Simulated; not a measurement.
# Sr2N4H8, a composed functional: a self-consistent calculation at fixed positions

Program: an electronic-structure code (development build), plane waves with its own PAW datasets. The cell is disordered. It was generated, and needn't be a real material.

## Input

Lengths are in Å, energies in eV and positions fractional. Keys for the starting density, mixing and convergence are left out.

```yaml
crystal:
  lattice:
    - [4.571938, 1.168389, 0.320729]
    - [-0.235913, 6.171023, 0.555843]
    - [-0.316081, -1.354417, 5.593865]
  atoms:
    - { symbol: Sr, position: [0.033389, 0.659956, 0.000273] }
    - { symbol: Sr, position: [0.630215, 0.293414, 0.580599] }
    - { symbol: "N", position: [0.497206, 0.777398, 0.725383] }
    - { symbol: "N", position: [0.775662, 0.772198, 0.46656] }
    - { symbol: "N", position: [0.528563, 0.261307, 0.074014] }
    - { symbol: "N", position: [0.236142, 0.074656, 0.090266] }
    - { symbol: H, position: [0.88765, 0.276339, 0.066154] }
    - { symbol: H, position: [0.299032, 0.005335, 0.605776] }
    - { symbol: H, position: [0.346641, 0.642821, 0.392145] }
    - { symbol: H, position: [0.162917, 0.20944, 0.748477] }
    - { symbol: H, position: [0.143942, 0.800443, 0.612163] }
    - { symbol: H, position: [0.537941, 0.839999, 0.21312] }
    - { symbol: H, position: [0.996942, 0.077422, 0.858926] }
    - { symbol: H, position: [0.213104, 0.359375, 0.275649] }
kpoints:
  mp_grid: { grid: [4, 3, 3], shift: [0.0, 0.0, 0.0] }
magnetization:
  spin_polarized: false
scf:
  occupations: { method: gaussian, width: 0.0507 }
  lower_state_search: "off"
hamiltonian:
  pseudopotentials: { kind: paw }
  xc: { exchange: r2scan, correlation: pbesol }
basis:
  ecutwfc: 500
```

## Result

- Free energy: -8778.3332 eV per cell, -627.0238 eV per atom (its zero depends on the PAW datasets)
- Energy extrapolated to zero smearing: -8778.3332 eV per cell
- Valence electrons: 48
- k-points at the start of the run: 19
- Spin: not polarised

Electrons near each atom are the smooth valence density's integral over a sphere (radii in Å: Sr 1.40, N 1.02, H 0.66). The spheres may overlap, only waves up to 11 Å⁻¹ are summed, and the values aren't ionic charges.

| Atom | Electrons |
|---|---|
| Sr 1 | 7.93 |
| Sr 2 | 7.95 |
| N 3 | 4.38 |
| N 4 | 4.33 |
| N 5 | 4.37 |
| N 6 | 4.31 |
| H 7 | 0.50 |
| H 8 | 0.47 |
| H 9 | 0.50 |
| H 10 | 0.58 |
| H 11 | 0.46 |
| H 12 | 0.46 |
| H 13 | 0.50 |
| H 14 | 0.47 |

Long-wave Fourier components of the smooth valence density, as its integral over the cell times exp(-iG·r), in electrons:

| h k l | d, Å | Re | Im |
|---|---|---|---|
| 0 1 0 | 5.997 | 0.27 | 0.88 |
| 0 0 1 | 5.703 | 2.97 | 2.69 |
| 1 0 0 | 4.619 | -4.54 | 1.35 |
| 0 1 -1 | 4.452 | 2.59 | -0.56 |
| 1 1 0 | 4.101 | -1.10 | 4.01 |
| 0 1 1 | 3.873 | -1.73 | -1.22 |
| 1 0 -1 | 3.615 | 8.57 | -6.36 |
| 1 0 1 | 3.564 | 4.30 | -11.5 |
| 1 1 -1 | 3.514 | -6.09 | -1.40 |
| 1 -1 0 | 3.335 | -1.56 | -9.60 |
| 1 1 1 | 3.172 | 0.35 | 5.02 |
| 0 2 0 | 2.998 | -14.7 | -1.83 |
| 1 -1 1 | 2.966 | -5.30 | -6.78 |
| 0 0 2 | 2.851 | 8.44 | -9.00 |

This state isn't known to be the ground state.
